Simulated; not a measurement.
# Fe2Br4, PBE with spin-orbit coupling: a self-consistent calculation at fixed positions

Program: an electronic-structure code (development build), plane waves with its own PAW datasets. The cell is strained, with displaced atoms. It was generated, and needn't be a real material.

## Input

Lengths are in Å, energies in eV and positions fractional. Keys for the starting density, mixing and convergence are left out.

```yaml
crystal:
  lattice:
    - [5.547553, 3.222865, 0.02448]
    - [-1.807745, 3.151091, 0.004269]
    - [3.69432, 0.053645, 5.990574]
  atoms:
    - { symbol: Fe, position: [0.010099, 0.969525, 0.965169] }
    - { symbol: Fe, position: [0.495434, 0.525444, 0.992941] }
    - { symbol: Br, position: [0.047503, 0.613544, 0.238793] }
    - { symbol: Br, position: [0.557893, 0.132242, 0.248194] }
    - { symbol: Br, position: [0.428379, 0.865287, 0.759535] }
    - { symbol: Br, position: [0.933898, 0.394144, 0.767923] }
kpoints:
  mp_grid: { grid: [3, 5, 3], shift: [0.5, 0.0, 0.5] }
magnetization:
  noncollinear: true
  spin_orbit: true
scf:
  occupations: { method: gaussian, width: 0.0538 }
hamiltonian:
  pseudopotentials: { kind: paw_fr }
  xc: pbe
basis:
  ecutwfc: 420
```

## Result

- Free energy: -20095.8869 eV per cell, -3349.3145 eV per atom (its zero depends on the PAW datasets)
- Energy extrapolated to zero smearing: -20095.8869 eV per cell
- Valence electrons: 60
- k-points at the start of the run: 23
- Spin: spinor wavefunctions, with every site's spin moment under 0.01 μB

Electrons near each atom are the smooth valence density's integral over a sphere (radii in Å: Fe 1.40, Br 1.40). The spheres may overlap, only waves up to 11 Å⁻¹ are summed, and the values aren't ionic charges.

| Atom | Electrons |
|---|---|
| Fe 1 | 15.56 |
| Fe 2 | 15.39 |
| Br 3 | 6.06 |
| Br 4 | 6.05 |
| Br 5 | 6.12 |
| Br 6 | 6.14 |

Long-wave Fourier components of the smooth valence density, as the integral over the cell of the density times exp(-iG·r), in electrons:

| h k l | d, Å | Re | Im |
|---|---|---|---|
| 0 0 1 | 5.980 | 30.0 | 3.68 |
| 1 0 1 | 5.672 | 0.96 | 1.14 |
| 1 0 0 | 5.636 | 0.17 | -1.17 |
| 0 1 0 | 3.478 | -0.79 | 4.50 |
| 0 1 -1 | 3.474 | 0.72 | 2.37 |
| 1 0 2 | 3.398 | -1.04 | 2.91 |
| 1 0 -1 | 3.375 | -0.46 | -3.16 |
| 2 0 1 | 3.208 | 15.4 | 1.65 |
| 1 1 0 | 3.168 | 18.3 | -0.24 |
| 1 -1 1 | 3.154 | 17.8 | 2.11 |
| 0 0 2 | 2.990 | 10.6 | 6.45 |
| 2 0 2 | 2.836 | 13.3 | 4.58 |
| 2 0 0 | 2.818 | 29.0 | -0.11 |
| 1 1 1 | 2.807 | 29.9 | 3.01 |

A later search on this cell and these settings reached a state 271 meV per atom lower, so the state above isn't the ground state.
